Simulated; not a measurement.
# Ni4W4Sn4Ce4, PBE +U: a self-consistent calculation at fixed positions

Program: an electronic-structure code (development build), plane waves with its own PAW datasets. The cell is disordered. It was generated, and needn't be a real material.

## Input

Lengths are in Å, energies in eV and positions fractional. Keys for the starting density, mixing and convergence are left out.

```yaml
crystal:
  lattice:
    - [6.76856, -0.795149, -0.326208]
    - [-0.757987, 7.949114, -0.052066]
    - [-1.057604, 0.524389, 5.884041]
  atoms:
    - { symbol: Ni, position: [0.062676, 0.566248, 0.190018] }
    - { symbol: Ni, position: [0.389734, 0.0098, 0.750133] }
    - { symbol: Ni, position: [0.736106, 0.99872, 0.871862] }
    - { symbol: Ni, position: [0.078484, 0.379949, 0.510061] }
    - { symbol: W, position: [0.318712, 0.410789, 0.898409] }
    - { symbol: W, position: [0.675939, 0.363169, 0.196213] }
    - { symbol: W, position: [0.03371, 0.835983, 0.813328] }
    - { symbol: W, position: [0.19589, 0.835664, 0.411087] }
    - { symbol: Sn, position: [0.409047, 0.142507, 0.374203] }
    - { symbol: Sn, position: [0.369333, 0.445708, 0.335783] }
    - { symbol: Sn, position: [0.866872, 0.617505, 0.451546] }
    - { symbol: Sn, position: [0.074904, 0.074403, 0.100073] }
    - { symbol: Ce, position: [0.834269, 0.059091, 0.440062] }
    - { symbol: Ce, position: [0.483024, 0.792629, 0.128655] }
    - { symbol: Ce, position: [0.568532, 0.693443, 0.664815] }
    - { symbol: Ce, position: [0.708623, 0.33027, 0.71852] }
  symmetry: { detect: false, time_reversal: true }
kpoints:
  mp_grid: { grid: [3, 3, 3], shift: [0.5, 0.5, 0.5] }
magnetization:
  spin_polarized: true
scf:
  occupations: { method: fermi_dirac }
  lower_state_search: "off"
hamiltonian:
  pseudopotentials: { kind: paw }
  xc: pbe
  hubbard:
    projectors: all-electron-ortho-atomic
    sites:
      - { species: Ce, l: f, u: 6.19, j: 0.74 }
      - { species: W, l: d, u: 3.05, j: 0.56 }
basis:
  ecutwfc: 420
```

## Result

- Free energy: -115267.4427 eV per cell, -7204.2152 eV per atom (its zero depends on the PAW datasets)
- Energy extrapolated to zero smearing: -115267.2331 eV per cell
- Valence electrons: 232
- k-points at the start of the run: 14
- Spin: collinear

Electrons near each atom are the smooth valence density's integral over a sphere (radii in Å: Ni 1.38, W 1.40, Sn 1.40, Ce 1.40). The spheres may overlap, only waves up to 11 Å⁻¹ are summed, and the values aren't ionic charges. The spin moments are the program's own, from other spheres that don't overlap.

| Atom | Electrons | Spin moment, μB |
|---|---|---|
| Ni 1 | 17.90 | -0.02 |
| Ni 2 | 17.87 | 0.03 |
| Ni 3 | 17.97 | 0.02 |
| Ni 4 | 17.92 | -0.06 |
| W 5 | 12.35 | 1.42 |
| W 6 | 12.63 | -0.91 |
| W 7 | 12.38 | 1.32 |
| W 8 | 12.68 | -0.49 |
| Sn 9 | 13.01 | 0.01 |
| Sn 10 | 13.00 | 0.00 |
| Sn 11 | 12.89 | -0.01 |
| Sn 12 | 12.74 | -0.01 |
| Ce 13 | 9.63 | -0.97 |
| Ce 14 | 9.61 | -1.00 |
| Ce 15 | 9.75 | -0.96 |
| Ce 16 | 9.67 | 0.94 |

Long-wave Fourier components of the smooth valence density, as its integral over the cell times exp(-iG·r), in electrons:

| h k l | d, Å | Re | Im |
|---|---|---|---|
| 0 1 0 | 7.797 | 1.78 | -4.89 |
| 1 0 0 | 6.511 | 5.94 | -14.0 |
| 0 0 1 | 5.830 | -15.9 | -7.55 |
| 1 -1 0 | 5.554 | -14.6 | -4.43 |
| 1 0 -1 | 4.905 | 7.60 | 21.1 |
| 0 1 1 | 4.788 | 12.9 | 38.3 |
| 1 1 0 | 4.581 | -12.8 | 18.3 |
| 0 1 -1 | 4.559 | 23.2 | -29.6 |
| 1 -1 -1 | 4.558 | 18.3 | 6.88 |
| 1 0 1 | 3.939 | -20.6 | -8.70 |
| 0 2 0 | 3.899 | 38.1 | 15.6 |
| 1 1 -1 | 3.838 | 15.9 | 17.7 |
| 1 -2 0 | 3.673 | -7.56 | -0.48 |
| 1 -1 1 | 3.639 | 2.12 | 14.0 |

This state isn't known to be the ground state. An open f shell has many self-consistent states, and a run often ends in a higher one.
